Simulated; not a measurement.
# AgSnLi2, PBE: a self-consistent calculation at fixed positions

Program: an electronic-structure code (development build), plane waves with its own PAW datasets. The cell is a known structure type with other elements put in, then strained and with its atoms displaced. It was generated, and needn't be a real material.

## Input

Lengths are in Å, energies in eV and positions fractional. Keys for the starting density, mixing and convergence are left out.

```yaml
crystal:
  lattice:
    - [0.031599, 3.310286, 3.198725]
    - [3.305648, 0.011128, 3.219196]
    - [3.315893, 3.341001, 0.000883]
  atoms:
    - { symbol: Ag, position: [0.736324, 0.725375, 0.750752] }
    - { symbol: Sn, position: [0.044412, 0.985969, 0.030594] }
    - { symbol: Li, position: [0.283338, 0.211303, 0.223813] }
    - { symbol: Li, position: [0.484267, 0.536204, 0.485337] }
kpoints:
  mp_grid: { grid: [5, 5, 5], shift: [0.5, 0.0, 0.0] }
magnetization:
  spin_polarized: false
scf:
  occupations: { method: methfessel_paxton, width: 0.0704 }
  lower_state_search: "off"
hamiltonian:
  pseudopotentials: { kind: paw }
  xc: pbe
basis:
  ecutwfc: 420
```

## Result

- Free energy: -14025.2249 eV per cell, -3506.3062 eV per atom (its zero depends on the PAW datasets)
- Energy extrapolated to zero smearing: -14025.2249 eV per cell
- Valence electrons: 39
- k-points at the start of the run: 63
- Spin: not polarised

Electrons near each atom are the smooth valence density's integral over a sphere (radii in Å: Ag 1.40, Sn 1.40, Li 1.40). The spheres may overlap, only waves up to 11 Å⁻¹ are summed, and the values aren't ionic charges.

| Atom | Electrons |
|---|---|
| Ag 1 | 18.16 |
| Sn 2 | 12.36 |
| Li 3 | 2.79 |
| Li 4 | 2.70 |

Long-wave Fourier components of the smooth valence density, as the integral over the cell of the density times exp(-iG·r), in electrons:

| h k l | d, Å | Re | Im |
|---|---|---|---|
| 1 1 1 | 3.796 | 9.92 | -15.7 |
| 0 0 1 | 3.795 | 7.89 | 10.4 |
| 0 1 0 | 3.780 | 5.90 | 13.7 |
| 1 0 0 | 3.748 | 5.53 | 9.51 |
| 1 0 1 | 3.320 | -5.61 | -4.66 |
| 0 1 1 | 3.295 | -4.39 | -3.99 |
| 1 1 0 | 3.208 | -4.38 | -5.11 |
| 1 1 2 | 2.353 | 18.3 | -0.47 |
| 1 -1 0 | 2.324 | 18.7 | -3.10 |
| 0 1 -1 | 2.314 | 18.9 | 2.92 |
| 1 2 1 | 2.306 | 18.1 | 2.22 |
| 2 1 1 | 2.300 | 17.4 | -0.57 |
| 1 0 -1 | 2.291 | 19.0 | -0.21 |
| 1 0 2 | 2.003 | 3.13 | -10.5 |

This state isn't known to be the ground state.
